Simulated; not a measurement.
# P8Cd2Sr2, r2SCAN: a self-consistent calculation at fixed positions

Program: an electronic-structure code (development build), plane waves with its own PAW datasets. The cell is a known structure type with other elements put in, then strained and with its atoms displaced. It was generated, and needn't be a real material.

## Input

Lengths are in Å, energies in eV and positions fractional. Keys for the starting density, mixing and convergence are left out.

```yaml
crystal:
  lattice:
    - [-0.006218, 6.078919, -0.013895]
    - [6.055558, -0.006218, 0.005146]
    - [3.019165, 3.051216, -6.490184]
  atoms:
    - { symbol: P, position: [0.226614, 0.320939, 0.83294] }
    - { symbol: P, position: [0.065128, 0.188632, 0.340205] }
    - { symbol: P, position: [0.935907, 0.839183, 0.836956] }
    - { symbol: P, position: [0.584924, 0.478544, 0.340453] }
    - { symbol: P, position: [0.522075, 0.929782, 0.664024] }
    - { symbol: P, position: [0.668844, 0.061995, 0.168031] }
    - { symbol: P, position: [0.808123, 0.410415, 0.663907] }
    - { symbol: P, position: [0.152129, 0.776092, 0.164994] }
    - { symbol: Cd, position: [0.994381, 0.004391, 0.999372] }
    - { symbol: Cd, position: [0.747956, 0.246488, 0.503927] }
    - { symbol: Sr, position: [0.49884, 0.498608, 0.002776] }
    - { symbol: Sr, position: [0.247541, 0.749794, 0.498626] }
kpoints:
  mp_grid: { grid: [4, 4, 3], shift: [0.5, 0.0, 0.5] }
magnetization:
  spin_polarized: false
scf:
  occupations: { method: fermi_dirac }
  lower_state_search: "off"
hamiltonian:
  pseudopotentials: { kind: paw }
  xc: r2scan
basis:
  ecutwfc: 500
```

## Result

- Free energy: -29696.6723 eV per cell, -2474.7227 eV per atom (its zero depends on the PAW datasets)
- Energy extrapolated to zero smearing: -29696.5308 eV per cell
- Valence electrons: 100
- k-points at the start of the run: 24
- Spin: not polarised

Electrons near each atom are the smooth valence density's integral over a sphere (radii in Å: P 1.39, Cd 1.40, Sr 1.40). The spheres may overlap, only waves up to 11 Å⁻¹ are summed, and the values aren't ionic charges.

| Atom | Electrons |
|---|---|
| P 1 | 4.89 |
| P 2 | 4.99 |
| P 3 | 4.84 |
| P 4 | 4.75 |
| P 5 | 4.95 |
| P 6 | 4.84 |
| P 7 | 4.90 |
| P 8 | 4.80 |
| Cd 9 | 20.49 |
| Cd 10 | 20.56 |
| Sr 11 | 8.29 |
| Sr 12 | 8.31 |

Long-wave Fourier components of the smooth valence density, as its integral over the cell times exp(-iG·r), in electrons:

| h k l | d, Å | Re | Im |
|---|---|---|---|
| 0 0 1 | 6.486 | -0.34 | 0.38 |
| 1 0 1 | 5.514 | 11.8 | -11.3 |
| 1 0 0 | 5.495 | 11.8 | 12.7 |
| 0 1 0 | 5.491 | 12.5 | -12.5 |
| 0 1 1 | 5.484 | 12.3 | 11.7 |
| 1 -1 0 | 4.295 | 0.02 | 0.86 |
| 1 1 1 | 4.286 | -0.07 | -0.14 |
| 1 -1 1 | 3.588 | 41.3 | 0.42 |
| 1 1 2 | 3.579 | 41.4 | 0.04 |
| 1 -1 -1 | 3.573 | 40.9 | 0.89 |
| 1 1 0 | 3.572 | 41.0 | 0.92 |
| 1 0 2 | 3.531 | 12.5 | 12.7 |
| 0 1 -1 | 3.522 | 11.1 | 11.4 |
| 0 1 2 | 3.516 | 11.2 | -12.0 |

This state isn't known to be the ground state.
